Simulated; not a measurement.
# Ga4Se4, LDA: a self-consistent calculation at fixed positions

Program: an electronic-structure code (development build), plane waves with its own PAW datasets. The cell matches entry 9008968 of the Crystallography Open Database, at 1.034 times its volume per atom.

## Input

Lengths are in Å, energies in eV and positions fractional. Keys for the starting density, mixing and convergence are left out.

```yaml
crystal:
  lattice:
    - [3.78352762, 0.0, 0.0]
    - [-1.89176381, 3.27663401, 0.0]
    - [0.0, 0.0, 16.09566441]
  atoms:
    - { symbol: Ga, position: [0.33333, 0.66667, 0.177] }
    - { symbol: Ga, position: [0.66666, 0.33333, 0.677] }
    - { symbol: Ga, position: [0.33333, 0.66667, 0.323] }
    - { symbol: Ga, position: [0.66667, 0.33334, 0.823] }
    - { symbol: Se, position: [0.33333, 0.66667, 0.6] }
    - { symbol: Se, position: [0.66666, 0.33333, 0.1] }
    - { symbol: Se, position: [0.33333, 0.66667, 0.9] }
    - { symbol: Se, position: [0.66667, 0.33334, 0.4] }
kpoints:
  mp_grid: { grid: [6, 6, 2], shift: [0.0, 0.0, 0.0] }
magnetization:
  spin_polarized: false
scf:
  occupations: { method: fermi_dirac, width: 0.0827 }
  lower_state_search: "off"
hamiltonian:
  pseudopotentials: { kind: paw }
  xc: lda
basis:
  ecutwfc: 420
```

## Result

- Free energy: -36365.0305 eV per cell, -4545.6288 eV per atom (its zero depends on the PAW datasets)
- Energy extrapolated to zero smearing: -36365.0304 eV per cell
- Valence electrons: 116
- k-points at the start of the run: 14
- Spin: not polarised

Electrons near each atom are the smooth valence density's integral over a sphere (radii in Å: Ga 1.40, Se 1.40). The spheres may overlap, only waves up to 11 Å⁻¹ are summed, and the values aren't ionic charges.

| Atom | Electrons |
|---|---|
| Ga 1 | 12.10 |
| Ga 2 | 12.10 |
| Ga 3 | 12.10 |
| Ga 4 | 12.10 |
| Se 5 | 15.00 |
| Se 6 | 15.00 |
| Se 7 | 15.00 |
| Se 8 | 15.00 |

Long-wave Fourier components of the smooth valence density, as its integral over the cell times exp(-iG·r), in electrons:

| h k l | d, Å | Re | Im |
|---|---|---|---|
| 0 0 2 | 8.048 | -11.0 | 0.00 |
| 0 0 4 | 4.024 | -51.7 | 0.00 |
| 1 0 0 | 3.277 | -42.1 | 0.00 |
| 1 -1 0 | 3.277 | -42.1 | 0.00 |
| 0 1 0 | 3.277 | -42.1 | 0.00 |
| 0 1 1 | 3.211 | 6.03 | 0.00 |
| 0 1 -1 | 3.211 | -6.03 | 0.00 |
| 1 0 1 | 3.211 | -6.03 | 0.00 |
| 1 0 -1 | 3.211 | 6.03 | 0.00 |
| 1 -1 1 | 3.211 | 6.03 | 0.00 |
| 1 -1 -1 | 3.211 | -6.03 | 0.00 |
| 0 1 2 | 3.035 | 4.45 | 0.00 |
| 0 1 -2 | 3.035 | 4.45 | 0.00 |
| 1 0 2 | 3.035 | 4.45 | 0.00 |

This state isn't known to be the ground state.
